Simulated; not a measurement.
# Cu2Sc2O4, r2SCAN: a self-consistent calculation at fixed positions

Program: an electronic-structure code (development build), plane waves with its own PAW datasets. The cell matches entry 4000157 of the Crystallography Open Database, at 0.985 times its volume per atom.

## Input

Lengths are in Å, energies in eV and positions fractional. Keys for the starting density, mixing and convergence are left out.

```yaml
crystal:
  lattice:
    - [3.20019542, 0.0, 0.0]
    - [-1.60009771, 2.77145301, 0.0]
    - [0.0, 0.0, 11.35187311]
  atoms:
    - { symbol: Cu, position: [0.3333, 0.6667, 0.25] }
    - { symbol: Cu, position: [0.6666, 0.3333, 0.75] }
    - { symbol: Sc, position: [0.0, 0.0, 0.0] }
    - { symbol: Sc, position: [0.0, 0.0, 0.5] }
    - { symbol: O, position: [0.3333, 0.6667, 0.08941] }
    - { symbol: O, position: [0.6666, 0.3333, 0.58941] }
    - { symbol: O, position: [0.3333, 0.6667, 0.41059] }
    - { symbol: O, position: [0.6667, 0.3334, 0.91059] }
kpoints:
  mp_grid: { grid: [6, 6, 2], shift: [0.0, 0.0, 0.5] }
magnetization:
  spin_polarized: false
scf:
  occupations: { method: fermi_dirac }
hamiltonian:
  pseudopotentials: { kind: paw }
  xc: r2scan
basis:
  ecutwfc: 500
```

## Result

- Free energy: -19828.3576 eV per cell, -2478.5447 eV per atom (its zero depends on the PAW datasets)
- Energy extrapolated to zero smearing: -19828.3576 eV per cell
- Valence electrons: 84
- k-points at the start of the run: 36
- Spin: not polarised

Electrons near each atom are the smooth valence density's integral over a sphere (radii in Å: Cu 1.40, Sc 1.40, O 0.95). The spheres may overlap, only waves up to 11 Å⁻¹ are summed, and the values aren't ionic charges.

| Atom | Electrons |
|---|---|
| Cu 1 | 19.05 |
| Cu 2 | 19.05 |
| Sc 3 | 9.99 |
| Sc 4 | 9.99 |
| O 5 | 5.83 |
| O 6 | 5.83 |
| O 7 | 5.83 |
| O 8 | 5.83 |

Long-wave Fourier components of the smooth valence density, as its integral over the cell times exp(-iG·r), in electrons:

| h k l | d, Å | Re | Im |
|---|---|---|---|
| 0 0 2 | 5.676 | -7.12 | 0.00 |
| 0 0 4 | 2.838 | 29.6 | 0.00 |
| 0 1 0 | 2.772 | -10.9 | 0.00 |
| 1 0 0 | 2.772 | -10.9 | -0.01 |
| 1 -1 0 | 2.772 | -10.9 | -0.01 |
| 0 1 1 | 2.692 | 31.6 | 0.00 |
| 0 1 -1 | 2.692 | -31.6 | 0.00 |
| 1 0 1 | 2.692 | -31.6 | -0.01 |
| 1 0 -1 | 2.692 | 31.6 | 0.01 |
| 1 -1 1 | 2.692 | 31.6 | 0.01 |
| 1 -1 -1 | 2.692 | -31.6 | -0.01 |
| 0 1 2 | 2.490 | 20.4 | 0.00 |
| 0 1 -2 | 2.490 | 20.4 | 0.00 |
| 1 0 2 | 2.490 | 20.4 | 0.01 |

This state isn't known to be the ground state.
